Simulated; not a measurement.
# Ca6N2P2, r2SCAN: a self-consistent calculation at fixed positions

Program: an electronic-structure code (development build), plane waves with its own PAW datasets. The cell is strained, with displaced atoms. It was generated, and needn't be a real material.

## Input

Lengths are in Å, energies in eV and positions fractional. Keys for the starting density, mixing and convergence are left out.

```yaml
crystal:
  lattice:
    - [4.700607, 0.018449, -5.00972]
    - [0.047447, 4.887578, 0.028997]
    - [4.699971, 0.076444, 5.009083]
  atoms:
    - { symbol: Ca, position: [0.258294, 0.534147, 0.762394] }
    - { symbol: Ca, position: [0.740088, 0.502698, 0.271559] }
    - { symbol: Ca, position: [0.981668, 0.986449, 0.516526] }
    - { symbol: Ca, position: [0.515437, 0.000268, 0.00383] }
    - { symbol: Ca, position: [0.271267, 0.55277, 0.249163] }
    - { symbol: Ca, position: [0.718636, 0.505578, 0.78067] }
    - { symbol: "N", position: [0.018452, 0.519762, 0.490344] }
    - { symbol: "N", position: [0.499489, 0.500416, 0.013932] }
    - { symbol: P, position: [0.007243, 0.955216, 0.990889] }
    - { symbol: P, position: [0.502858, 0.005474, 0.464993] }
kpoints:
  mp_grid: { grid: [3, 4, 3], shift: [0.0, 0.0, 0.0] }
magnetization:
  spin_polarized: false
scf:
  occupations: { method: fermi_dirac }
  lower_state_search: "off"
hamiltonian:
  pseudopotentials: { kind: paw }
  xc: r2scan
basis:
  ecutwfc: 500
```

## Result

- Free energy: -13228.7657 eV per cell, -1322.8766 eV per atom (its zero depends on the PAW datasets)
- Energy extrapolated to zero smearing: -13228.7655 eV per cell
- Valence electrons: 80
- k-points at the start of the run: 19
- Spin: not polarised

Electrons near each atom are the smooth valence density's integral over a sphere (radii in Å: Ca 1.40, N 1.02, P 1.39). The spheres may overlap, only waves up to 11 Å⁻¹ are summed, and the values aren't ionic charges.

| Atom | Electrons |
|---|---|
| Ca 1 | 8.53 |
| Ca 2 | 8.55 |
| Ca 3 | 8.48 |
| Ca 4 | 8.48 |
| Ca 5 | 8.50 |
| Ca 6 | 8.49 |
| N 7 | 4.75 |
| N 8 | 4.88 |
| P 9 | 4.25 |
| P 10 | 4.28 |

Long-wave Fourier components of the smooth valence density, as its integral over the cell times exp(-iG·r), in electrons:

| h k l | d, Å | Re | Im |
|---|---|---|---|
| 1 0 0 | 6.856 | -3.72 | 1.01 |
| 0 0 1 | 6.854 | 1.28 | -0.89 |
| 1 0 -1 | 5.009 | -17.7 | -1.87 |
| 0 1 0 | 4.887 | -16.9 | 6.67 |
| 1 0 1 | 4.700 | -17.2 | 1.67 |
| 0 1 1 | 4.022 | -0.42 | 0.58 |
| 1 1 0 | 3.991 | 6.23 | 3.10 |
| 1 -1 0 | 3.967 | -0.46 | -0.16 |
| 0 1 -1 | 3.937 | -1.51 | -0.62 |
| 1 -1 -1 | 3.518 | 0.84 | -2.67 |
| 1 1 -1 | 3.478 | 1.45 | -1.88 |
| 2 0 0 | 3.428 | 0.84 | -1.87 |
| 0 0 2 | 3.427 | 0.74 | 4.42 |
| 1 1 1 | 3.421 | 0.04 | -0.10 |

This state isn't known to be the ground state.
